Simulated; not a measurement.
# Ba8O7, PBE: a self-consistent calculation at fixed positions

Program: an electronic-structure code (development build), plane waves with its own PAW datasets. The cell is a crystal's, with a point defect. It was generated, and needn't be a real material.

## Input

Lengths are in Å, energies in eV and positions fractional. Keys for the starting density, mixing and convergence are left out.

```yaml
crystal:
  lattice:
    - [0.0, 5.58526698, 5.58526698]
    - [5.58526698, 0.0, 5.58526698]
    - [5.58526698, 5.58526698, 0.0]
  atoms:
    - { symbol: Ba, position: [0.0, 0.0, 0.0] }
    - { symbol: Ba, position: [0.0, 0.0, 0.5] }
    - { symbol: Ba, position: [0.0, 0.5, 0.0] }
    - { symbol: Ba, position: [0.0, 0.5, 0.5] }
    - { symbol: Ba, position: [0.5, 0.0, 0.0] }
    - { symbol: Ba, position: [0.5, 0.0, 0.5] }
    - { symbol: Ba, position: [0.5, 0.5, 0.0] }
    - { symbol: Ba, position: [0.5, 0.5, 0.5] }
    - { symbol: O, position: [0.25, 0.25, 0.25] }
    - { symbol: O, position: [0.25, 0.25, 0.75] }
    - { symbol: O, position: [0.25, 0.75, 0.25] }
    - { symbol: O, position: [0.25, 0.75, 0.75] }
    - { symbol: O, position: [0.75, 0.25, 0.25] }
    - { symbol: O, position: [0.75, 0.25, 0.75] }
    - { symbol: O, position: [0.75, 0.75, 0.25] }
kpoints:
  mp_grid: { grid: [3, 3, 3], shift: [0.0, 0.0, 0.0] }
magnetization:
  spin_polarized: true
  initial_magnetization: 1.0
scf:
  occupations: { method: fermi_dirac }
hamiltonian:
  pseudopotentials: { kind: paw }
  xc: pbe
basis:
  ecutwfc: 420
total_charge: 1
```

## Result

- Free energy: -51595.8337 eV per cell, -3439.7222 eV per atom (its zero depends on the PAW datasets)
- Energy extrapolated to zero smearing: -51595.8234 eV per cell
- Valence electrons: 121
- k-points at the start of the run: 4
- Spin: collinear
- Total spin moment of the cell: about 1.0 μB

Electrons near each atom are the smooth valence density's integral over a sphere (radii in Å: Ba 1.40, O 0.95). The spheres may overlap, only waves up to 11 Å⁻¹ are summed, and the values aren't ionic charges. The spin moments are the program's own, from other spheres that don't overlap.

| Atom | Electrons | Spin moment, μB |
|---|---|---|
| Ba 1 | 7.39 | 0.00 |
| Ba 2 | 7.38 | 0.03 |
| Ba 3 | 7.38 | 0.03 |
| Ba 4 | 7.38 | 0.03 |
| Ba 5 | 7.38 | 0.03 |
| Ba 6 | 7.38 | 0.03 |
| Ba 7 | 7.38 | 0.03 |
| Ba 8 | 7.39 | 0.00 |
| O 9 | 5.54 | 0.05 |
| O 10 | 5.55 | 0.00 |
| O 11 | 5.55 | 0.00 |
| O 12 | 5.55 | 0.00 |
| O 13 | 5.55 | 0.00 |
| O 14 | 5.55 | 0.00 |
| O 15 | 5.55 | 0.00 |

Long-wave Fourier components of the smooth valence density, as its integral over the cell times exp(-iG·r), in electrons:

| h k l | d, Å | Re | Im |
|---|---|---|---|
| 0 0 1 | 6.449 | 0.00 | -5.83 |
| 0 1 0 | 6.449 | 0.00 | -5.83 |
| 1 0 0 | 6.449 | 0.00 | -5.83 |
| 1 1 1 | 6.449 | 0.00 | 5.83 |
| 0 1 1 | 5.585 | 5.87 | 0.00 |
| 1 0 1 | 5.585 | 5.87 | 0.00 |
| 1 1 0 | 5.585 | 5.87 | 0.00 |
| 0 1 -1 | 3.949 | -5.23 | 0.00 |
| 1 0 -1 | 3.949 | -5.23 | 0.00 |
| 1 1 2 | 3.949 | -5.23 | 0.00 |
| 1 2 1 | 3.949 | -5.23 | 0.00 |
| 1 -1 0 | 3.949 | -5.23 | 0.00 |
| 2 1 1 | 3.949 | -5.23 | 0.00 |
| 0 1 2 | 3.368 | 0.00 | 4.85 |

This state isn't known to be the ground state.
